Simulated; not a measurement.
# Be4Ag2, r2SCAN: a self-consistent calculation at fixed positions

Program: an electronic-structure code (development build), plane waves with its own PAW datasets. The cell is a crystal's, with a point defect. It was generated, and needn't be a real material.

## Input

Lengths are in Å, energies in eV and positions fractional. Keys for the starting density, mixing and convergence are left out.

```yaml
crystal:
  lattice:
    - [-0.013164, 3.093659, 3.130374]
    - [3.076419, 0.037729, 3.079482]
    - [3.079047, 3.045394, 0.035101]
  atoms:
    - { symbol: Be, position: [0.003291, 0.000746, 0.99941] }
    - { symbol: Ag, position: [0.256315, 0.229822, 0.283174] }
    - { symbol: Be, position: [0.656096, 0.607332, 0.624481] }
    - { symbol: Be, position: [0.144274, 0.580395, 0.653765] }
    - { symbol: Ag, position: [0.624315, 0.647781, 0.104739] }
    - { symbol: Be, position: [0.59841, 0.133906, 0.62633] }
kpoints:
  mp_grid: { grid: [5, 5, 5], shift: [0.5, 0.0, 0.5] }
magnetization:
  spin_polarized: false
scf:
  occupations: { method: fermi_dirac }
  lower_state_search: "off"
hamiltonian:
  pseudopotentials: { kind: paw }
  xc: r2scan
basis:
  ecutwfc: 500
```

## Result

- Free energy: -15578.4945 eV per cell, -2596.4157 eV per atom (its zero depends on the PAW datasets)
- Energy extrapolated to zero smearing: -15578.4771 eV per cell
- Valence electrons: 46
- k-points at the start of the run: 63
- Spin: not polarised

Electrons near each atom are the smooth valence density's integral over a sphere (radii in Å: Be 1.31, Ag 1.40). The spheres may overlap, only waves up to 11 Å⁻¹ are summed, and the values aren't ionic charges.

| Atom | Electrons |
|---|---|
| Be 1 | 1.94 |
| Ag 2 | 18.59 |
| Be 3 | 2.68 |
| Be 4 | 2.65 |
| Ag 5 | 19.04 |
| Be 6 | 2.81 |

Long-wave Fourier components of the smooth valence density, as its integral over the cell times exp(-iG·r), in electrons:

| h k l | d, Å | Re | Im |
|---|---|---|---|
| 1 0 0 | 3.593 | -10.4 | -3.62 |
| 1 1 1 | 3.572 | -8.06 | 3.36 |
| 0 0 1 | 3.518 | 7.20 | -20.2 |
| 0 1 0 | 3.514 | -6.66 | -2.37 |
| 1 1 0 | 3.086 | -14.3 | -13.2 |
| 0 1 1 | 3.084 | -11.8 | 13.2 |
| 1 0 1 | 3.050 | -13.3 | 15.1 |
| 2 1 1 | 2.200 | 18.6 | -1.45 |
| 1 0 -1 | 2.187 | 0.29 | 2.74 |
| 1 2 1 | 2.176 | 18.4 | -1.33 |
| 1 -1 0 | 2.172 | 18.3 | -0.21 |
| 1 1 2 | 2.165 | -0.10 | -4.08 |
| 0 1 -1 | 2.140 | 0.10 | 5.52 |
| 2 1 0 | 1.877 | 5.59 | 12.0 |

This state isn't known to be the ground state.
